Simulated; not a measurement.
# Mn3K2, r2SCAN: a self-consistent calculation at fixed positions

Program: an electronic-structure code (development build), plane waves with its own PAW datasets. The cell is a known structure type with other elements put in, at an estimated volume. It was generated, and needn't be a real material.

## Input

Lengths are in Å, energies in eV and positions fractional. Keys for the starting density, mixing and convergence are left out.

```yaml
crystal:
  lattice:
    - [0.0, 5.25978, 0.0]
    - [4.623909, 0.0, 0.0]
    - [2.311955, 2.62989, -4.744368]
  atoms:
    - { symbol: Mn, position: [0.0, 0.0, 0.0] }
    - { symbol: Mn, position: [0.2536, 0.5, 0.0] }
    - { symbol: Mn, position: [0.7464, 0.5, 0.0] }
    - { symbol: K, position: [0.697, 0.197, 0.606] }
    - { symbol: K, position: [0.303, 0.803, 0.394] }
kpoints:
  mp_grid: { grid: [4, 4, 4], shift: [0.0, 0.0, 0.0] }
magnetization:
  spin_polarized: false
scf:
  occupations: { method: cold, width: 0.0461 }
  lower_state_search: "off"
hamiltonian:
  pseudopotentials: { kind: paw }
  xc: r2scan
basis:
  ecutwfc: 500
```

## Result

- Free energy: -14785.7441 eV per cell, -2957.1488 eV per atom (its zero depends on the PAW datasets)
- Energy extrapolated to zero smearing: -14785.7435 eV per cell
- Valence electrons: 63
- k-points at the start of the run: 18
- Spin: not polarised

Electrons near each atom are the smooth valence density's integral over a sphere (radii in Å: Mn 1.40, K 1.40). The spheres may overlap, only waves up to 11 Å⁻¹ are summed, and the values aren't ionic charges.

| Atom | Electrons |
|---|---|
| Mn 1 | 14.18 |
| Mn 2 | 14.23 |
| Mn 3 | 14.23 |
| K 4 | 7.94 |
| K 5 | 7.94 |

Long-wave Fourier components of the smooth valence density, as its integral over the cell times exp(-iG·r), in electrons:

| h k l | d, Å | Re | Im |
|---|---|---|---|
| 0 0 1 | 4.744 | 27.6 | 0.00 |
| 1 0 0 | 4.600 | 7.72 | 0.00 |
| 1 0 1 | 4.600 | 7.72 | 0.00 |
| 0 1 0 | 4.157 | -8.07 | 0.00 |
| 0 1 1 | 4.157 | -8.07 | 0.00 |
| 1 1 1 | 3.473 | 0.43 | 0.00 |
| 1 -1 0 | 3.473 | 0.43 | 0.00 |
| 1 1 0 | 2.802 | 17.8 | 0.00 |
| 1 -1 1 | 2.802 | 17.8 | 0.00 |
| 1 1 2 | 2.802 | 17.8 | 0.00 |
| 1 -1 -1 | 2.802 | 17.8 | 0.00 |
| 1 0 2 | 2.711 | 16.9 | 0.00 |
| 1 0 -1 | 2.711 | 16.9 | 0.00 |
| 2 0 1 | 2.630 | -0.41 | 0.00 |

This state isn't known to be the ground state.
